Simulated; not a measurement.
# SrNiO6, r2SCAN: a self-consistent calculation at fixed positions

Program: an electronic-structure code (development build), plane waves with its own PAW datasets. The cell is a known structure type with other elements put in, at an estimated volume. It was generated, and needn't be a real material.

## Input

Lengths are in Å, energies in eV and positions fractional. Keys for the starting density, mixing and convergence are left out.

```yaml
crystal:
  lattice:
    - [3.315934, 1.914458, 2.080001]
    - [-3.315934, 1.914458, 2.080001]
    - [0.0, -3.828915, 2.080001]
  atoms:
    - { symbol: Sr, position: [0.5, 0.5, 0.5] }
    - { symbol: Ni, position: [0.0, 0.0, 0.0] }
    - { symbol: O, position: [0.276, 0.916, 0.276] }
    - { symbol: O, position: [0.276, 0.276, 0.916] }
    - { symbol: O, position: [0.916, 0.276, 0.276] }
    - { symbol: O, position: [0.724, 0.084, 0.724] }
    - { symbol: O, position: [0.084, 0.724, 0.724] }
    - { symbol: O, position: [0.724, 0.724, 0.084] }
kpoints:
  mp_grid: { grid: [4, 4, 4], shift: [0.5, 0.5, 0.5] }
magnetization:
  spin_polarized: false
scf:
  occupations: { method: fermi_dirac }
  lower_state_search: "off"
hamiltonian:
  pseudopotentials: { kind: paw }
  xc: r2scan
basis:
  ecutwfc: 500
```

## Result

- Free energy: -12796.7860 eV per cell, -1599.5982 eV per atom (its zero depends on the PAW datasets)
- Energy extrapolated to zero smearing: -12796.6485 eV per cell
- Valence electrons: 64
- k-points at the start of the run: 10
- Spin: not polarised

Electrons near each atom are the smooth valence density's integral over a sphere (radii in Å: Sr 1.40, Ni 1.38, O 0.95). The spheres may overlap, only waves up to 11 Å⁻¹ are summed, and the values aren't ionic charges.

| Atom | Electrons |
|---|---|
| Sr 1 | 8.24 |
| Ni 2 | 21.83 |
| O 3 | 5.54 |
| O 4 | 5.54 |
| O 5 | 5.54 |
| O 6 | 5.54 |
| O 7 | 5.54 |
| O 8 | 5.54 |

Long-wave Fourier components of the smooth valence density, as its integral over the cell times exp(-iG·r), in electrons:

| h k l | d, Å | Re | Im |
|---|---|---|---|
| 0 0 1 | 4.226 | 14.1 | 0.00 |
| 0 1 0 | 4.226 | 14.1 | 0.00 |
| 1 0 0 | 4.226 | 14.1 | 0.00 |
| 0 1 -1 | 3.316 | 16.6 | 0.00 |
| 1 0 -1 | 3.316 | 16.6 | 0.00 |
| 1 -1 0 | 3.316 | 16.6 | 0.00 |
| 0 1 1 | 2.742 | 14.9 | 0.00 |
| 1 0 1 | 2.742 | 14.9 | 0.00 |
| 1 1 0 | 2.742 | 14.9 | 0.00 |
| 1 1 -1 | 2.609 | 17.0 | 0.00 |
| 1 -1 1 | 2.609 | 17.0 | 0.00 |
| 1 -1 -1 | 2.609 | 17.0 | 0.00 |
| 0 0 2 | 2.113 | 4.39 | 0.00 |
| 0 2 0 | 2.113 | 4.39 | 0.00 |

This state isn't known to be the ground state.
